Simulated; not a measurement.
# Ni5Th, a composed functional: a self-consistent calculation at fixed positions

Program: an electronic-structure code (development build), plane waves with its own PAW datasets. The cell is a known structure type with other elements put in, then strained and with its atoms displaced. It was generated, and needn't be a real material.

## Input

Lengths are in Å, energies in eV and positions fractional. Keys for the starting density, mixing and convergence are left out.

```yaml
crystal:
  lattice:
    - [4.98417, -0.002144, -0.080095]
    - [-2.493942, 4.333712, 0.003661]
    - [-0.063539, -0.033331, 4.003855]
  atoms:
    - { symbol: Ni, position: [0.291473, 0.622506, 0.045567] }
    - { symbol: Ni, position: [0.677051, 0.333759, 0.002793] }
    - { symbol: Ni, position: [0.529624, 0.031863, 0.483559] }
    - { symbol: Ni, position: [0.493321, 0.476806, 0.498432] }
    - { symbol: Ni, position: [0.018722, 0.509863, 0.508889] }
    - { symbol: Th, position: [0.0203, 0.024403, 0.037631] }
kpoints:
  mp_grid: { grid: [4, 4, 5], shift: [0.0, 0.0, 0.0] }
magnetization:
  spin_polarized: false
scf:
  occupations: { method: fermi_dirac }
  lower_state_search: "off"
hamiltonian:
  pseudopotentials: { kind: paw }
  xc: { exchange: r2scan, correlation: pbe }
basis:
  ecutwfc: 500
```

## Result

- Free energy: -42467.1095 eV per cell, -7077.8516 eV per atom (its zero depends on the PAW datasets)
- Energy extrapolated to zero smearing: -42467.0042 eV per cell
- Valence electrons: 102
- k-points at the start of the run: 42
- Spin: not polarised

Electrons near each atom are the smooth valence density's integral over a sphere (radii in Å: Ni 1.38, Th 1.40). The spheres may overlap, only waves up to 11 Å⁻¹ are summed, and the values aren't ionic charges.

| Atom | Electrons |
|---|---|
| Ni 1 | 18.00 |
| Ni 2 | 17.98 |
| Ni 3 | 17.86 |
| Ni 4 | 17.90 |
| Ni 5 | 17.98 |
| Th 6 | 8.60 |

Long-wave Fourier components of the smooth valence density, as the integral over the cell of the density times exp(-iG·r), in electrons:

| h k l | d, Å | Re | Im |
|---|---|---|---|
| 0 1 0 | 4.332 | -28.3 | -8.12 |
| 1 -1 0 | 4.322 | -25.3 | -0.16 |
| 1 0 0 | 4.317 | -19.8 | -1.55 |
| 0 0 1 | 4.002 | -9.81 | -6.93 |
| 1 0 -1 | 2.989 | 11.0 | -3.71 |
| 1 -1 -1 | 2.965 | 0.17 | -0.63 |
| 0 1 -1 | 2.965 | -0.88 | 0.55 |
| 0 1 1 | 2.915 | 2.96 | 0.62 |
| 1 -1 1 | 2.908 | 6.21 | 2.64 |
| 1 0 1 | 2.883 | 4.12 | 1.32 |
| 1 -2 0 | 2.500 | 14.7 | -3.38 |
| 1 1 0 | 2.497 | 13.6 | 14.0 |
| 2 -1 0 | 2.491 | 14.2 | 2.00 |
| 0 2 0 | 2.166 | 28.2 | -4.43 |

This state isn't known to be the ground state. Spin polarisation was switched off, and a magnetic state may lie much lower.
